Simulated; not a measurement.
# AuCrS2, HSE06: a self-consistent calculation at fixed positions

Program: an electronic-structure code (development build), plane waves with its own PAW datasets. The cell is a known structure type with other elements put in, at an estimated volume. It was generated, and needn't be a real material.

## Input

Lengths are in Å, energies in eV and positions fractional. Keys for the starting density, mixing and convergence are left out.

```yaml
crystal:
  lattice:
    - [1.746382, 3.024819, 0.0]
    - [-1.746382, 3.024819, 0.0]
    - [-1.746382, 1.00827, 6.813183]
  atoms:
    - { symbol: Au, position: [0.1527, 0.6946, 0.4581] }
    - { symbol: Cr, position: [0.0, 0.0, 0.0], spin: 3.0 }
    - { symbol: S, position: [0.2703, 0.4594, 0.8109] }
    - { symbol: S, position: [0.7324, 0.5352, 0.1972] }
kpoints:
  mp_grid: { grid: [4, 4, 2], shift: [0, 0, 0] }
magnetization:
  spin_polarized: true
scf:
  occupations: { method: methfessel_paxton, width: 0.0847 }
hamiltonian:
  pseudopotentials: { kind: paw }
  xc: hse06
basis:
  ecutwfc: 420
```

## Result

The hybrid ran on the mesh above. Its free energy and density were then corrected to a 6×6×3 mesh, by adding the change that a PBE run showed between the two meshes.

- Free energy: -18336.2547 eV per cell, -4584.0637 eV per atom (its zero depends on the PAW datasets)
- Valence electrons: 45
- k-points at the start of the run: 14
- Spin: collinear
- Total spin moment of the cell: about 3.0 μB

Electrons near each atom are the smooth valence density's integral over a sphere (radii in Å: Au 1.40, Cr 1.40, S 1.32). The spheres may overlap, only waves up to 11 Å⁻¹ are summed, and the values aren't ionic charges. The spin moments are the program's own, from other spheres that don't overlap.

| Atom | Electrons | Spin moment, μB |
|---|---|---|
| Au 1 | 17.78 | 0.00 |
| Cr 2 | 13.41 | 2.83 |
| S 3 | 5.51 | -0.10 |
| S 4 | 5.49 | -0.05 |

Long-wave Fourier components of the smooth valence density, as its integral over the cell times exp(-iG·r), in electrons:

| h k l | d, Å | Re | Im |
|---|---|---|---|
| 0 0 1 | 6.813 | -0.28 | -4.51 |
| 0 0 2 | 3.407 | 16.5 | 6.76 |
| 0 1 1 | 2.992 | 15.4 | -9.56 |
| 1 0 0 | 2.992 | 15.4 | -9.56 |
| 1 1 0 | 2.992 | 15.4 | 9.56 |
| 1 0 -1 | 2.900 | 0.45 | 10.6 |
| 0 1 0 | 2.900 | 0.45 | 10.6 |
| 1 1 1 | 2.900 | 0.45 | -10.6 |
| 1 0 1 | 2.603 | 4.05 | 6.45 |
| 0 1 2 | 2.603 | 4.05 | 6.45 |
| 1 1 -1 | 2.603 | 4.05 | -6.45 |
| 0 1 -1 | 2.432 | 6.87 | -9.51 |
| 1 0 -2 | 2.432 | 6.86 | -9.51 |
| 1 1 2 | 2.432 | 6.86 | 9.51 |

This state isn't known to be the ground state. A hybrid can settle in a wrong state on a partly filled d or f shell, so these values are doubtful.
